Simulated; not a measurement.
# AsCH, PBE: a self-consistent calculation at fixed positions

Program: an electronic-structure code (development build), plane waves with its own PAW datasets. The system is an isolated atom, molecule or cluster in a periodic box.

## Input

Lengths are in Å, energies in eV and positions fractional. Keys for the starting density, mixing and convergence are left out.

```yaml
crystal:
  lattice:
    - [12.286956, 0.0, 0.0]
    - [0.0, 11.046193, 0.0]
    - [0.0, 0.0, 10.420275]
  atoms:
    - { symbol: As, position: [0.5941473, 0.548559954, 0.52144312] }
    - { symbol: C, position: [0.485389098, 0.489078308, 0.495203132] }
    - { symbol: H, position: [0.4058527, 0.451440046, 0.47855688] }
kpoints:
  mp_grid: { grid: [1, 1, 1], shift: [0.0, 0.0, 0.0] }
magnetization:
  spin_polarized: false
scf:
  occupations: { method: fixed }
  lower_state_search: "off"
hamiltonian:
  pseudopotentials: { kind: paw }
  xc: pbe
basis:
  ecutwfc: 420
```

## Result

- Free energy: -5119.3935 eV per cell, -1706.4645 eV per atom (its zero depends on the PAW datasets)
- Valence electrons: 20
- k-points at the start of the run: 1
- Spin: not polarised

Electrons near each atom are the smooth valence density's integral over a sphere (radii in Å: As 1.40, C 1.06, H 0.66). The spheres may overlap, only waves up to 11 Å⁻¹ are summed, and the values aren't ionic charges.

| Atom | Electrons |
|---|---|
| As 1 | 14.78 |
| C 2 | 4.45 |
| H 3 | 0.86 |

Long-wave Fourier components of the smooth valence density, as its integral over the cell times exp(-iG·r), in electrons:

| h k l | d, Å | Re | Im |
|---|---|---|---|
| 1 0 0 | 12.287 | -16.8 | 7.24 |
| 0 1 0 | 11.046 | -18.5 | 3.79 |
| 0 0 1 | 10.420 | -19.0 | 1.69 |
| 1 1 0 | 8.215 | 13.1 | -9.66 |
| 1 -1 0 | 8.215 | 18.1 | -3.64 |
| 1 0 1 | 7.947 | 14.9 | -8.25 |
| 1 0 -1 | 7.947 | 17.1 | -5.56 |
| 0 1 1 | 7.580 | 17.1 | -5.18 |
| 0 1 -1 | 7.580 | 18.3 | -2.07 |
| 1 1 1 | 6.451 | -11.0 | 10.2 |
| 1 1 -1 | 6.451 | -14.0 | 8.29 |
| 1 -1 1 | 6.451 | -16.7 | 5.00 |
| 1 -1 -1 | 6.451 | -17.8 | 1.95 |
| 2 0 0 | 6.144 | 8.99 | -10.9 |

This state isn't known to be the ground state.
